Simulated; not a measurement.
# Sr7F16, r2SCAN: a self-consistent calculation at fixed positions

Program: an electronic-structure code (development build), plane waves with its own PAW datasets. The cell is a crystal's, with a point defect. It was generated, and needn't be a real material.

## Input

Lengths are in Å, energies in eV and positions fractional. Keys for the starting density, mixing and convergence are left out.

```yaml
crystal:
  lattice:
    - [0.0, 5.88194357, 5.88194357]
    - [5.88194357, 0.0, 5.88194357]
    - [5.88194357, 5.88194357, 0.0]
  atoms:
    - { symbol: Sr, position: [0.0, 0.0, 0.5] }
    - { symbol: Sr, position: [0.0, 0.5, 0.0] }
    - { symbol: Sr, position: [0.0, 0.5, 0.5] }
    - { symbol: Sr, position: [0.5, 0.0, 0.0] }
    - { symbol: Sr, position: [0.5, 0.0, 0.5] }
    - { symbol: Sr, position: [0.5, 0.5, 0.0] }
    - { symbol: Sr, position: [0.5, 0.5, 0.5] }
    - { symbol: F, position: [0.125, 0.125, 0.125], spin: 0.25 }
    - { symbol: F, position: [0.125, 0.125, 0.625], spin: 0.25 }
    - { symbol: F, position: [0.125, 0.625, 0.125], spin: 0.25 }
    - { symbol: F, position: [0.125, 0.625, 0.625] }
    - { symbol: F, position: [0.625, 0.125, 0.125], spin: 0.25 }
    - { symbol: F, position: [0.625, 0.125, 0.625] }
    - { symbol: F, position: [0.625, 0.625, 0.125] }
    - { symbol: F, position: [0.625, 0.625, 0.625] }
    - { symbol: F, position: [0.375, 0.375, 0.375] }
    - { symbol: F, position: [0.375, 0.375, 0.875] }
    - { symbol: F, position: [0.375, 0.875, 0.375] }
    - { symbol: F, position: [0.375, 0.875, 0.875], spin: 0.25 }
    - { symbol: F, position: [0.875, 0.375, 0.375] }
    - { symbol: F, position: [0.875, 0.375, 0.875], spin: 0.25 }
    - { symbol: F, position: [0.875, 0.875, 0.375], spin: 0.25 }
    - { symbol: F, position: [0.875, 0.875, 0.875], spin: 0.25 }
kpoints:
  mp_grid: { grid: [3, 3, 3], shift: [0.0, 0.0, 0.0] }
magnetization:
  spin_polarized: true
scf:
  occupations: { method: fermi_dirac, width: 0.0705 }
hamiltonian:
  pseudopotentials: { kind: paw }
  xc: r2scan
basis:
  ecutwfc: 500
```

## Result

- Free energy: -37881.7431 eV per cell, -1647.0323 eV per atom (its zero depends on the PAW datasets)
- Energy extrapolated to zero smearing: -37881.6317 eV per cell
- Valence electrons: 182
- k-points at the start of the run: 4
- Spin: collinear
- Total spin moment of the cell: about 2.0 μB

Electrons near each atom are the smooth valence density's integral over a sphere (radii in Å: Sr 1.40, F 0.96). The spheres may overlap, only waves up to 11 Å⁻¹ are summed, and the values aren't ionic charges. The spin moments are the program's own, from other spheres that don't overlap.

| Atom | Electrons | Spin moment, μB |
|---|---|---|
| Sr 1 | 8.01 | 0.00 |
| Sr 2 | 8.01 | 0.00 |
| Sr 3 | 8.01 | 0.00 |
| Sr 4 | 8.01 | 0.00 |
| Sr 5 | 8.01 | 0.00 |
| Sr 6 | 8.01 | 0.00 |
| Sr 7 | 8.01 | 0.00 |
| F 8 | 6.63 | 0.23 |
| F 9 | 6.63 | 0.23 |
| F 10 | 6.63 | 0.23 |
| F 11 | 6.74 | 0.02 |
| F 12 | 6.63 | 0.23 |
| F 13 | 6.74 | 0.02 |
| F 14 | 6.74 | 0.02 |
| F 15 | 6.74 | 0.02 |
| F 16 | 6.74 | 0.02 |
| F 17 | 6.74 | 0.02 |
| F 18 | 6.74 | 0.02 |
| F 19 | 6.63 | 0.23 |
| F 20 | 6.74 | 0.02 |
| F 21 | 6.63 | 0.23 |
| F 22 | 6.63 | 0.23 |
| F 23 | 6.63 | 0.23 |

Long-wave Fourier components of the smooth valence density, as its integral over the cell times exp(-iG·r), in electrons:

| h k l | d, Å | Re | Im |
|---|---|---|---|
| 0 0 1 | 6.792 | -8.07 | 0.00 |
| 0 1 0 | 6.792 | -8.07 | 0.00 |
| 1 0 0 | 6.792 | -8.07 | 0.00 |
| 1 1 1 | 6.792 | -8.07 | 0.00 |
| 0 1 1 | 5.882 | -7.52 | 0.00 |
| 1 0 1 | 5.882 | -7.52 | 0.00 |
| 1 1 0 | 5.882 | -7.52 | 0.00 |
| 0 1 -1 | 4.159 | -6.28 | 0.00 |
| 1 0 -1 | 4.159 | -6.28 | 0.00 |
| 1 1 2 | 4.159 | -6.28 | 0.00 |
| 1 2 1 | 4.159 | -6.28 | 0.00 |
| 1 -1 0 | 4.159 | -6.28 | 0.00 |
| 2 1 1 | 4.159 | -6.28 | 0.00 |
| 0 1 2 | 3.547 | -5.36 | 0.00 |

This state isn't known to be the ground state.
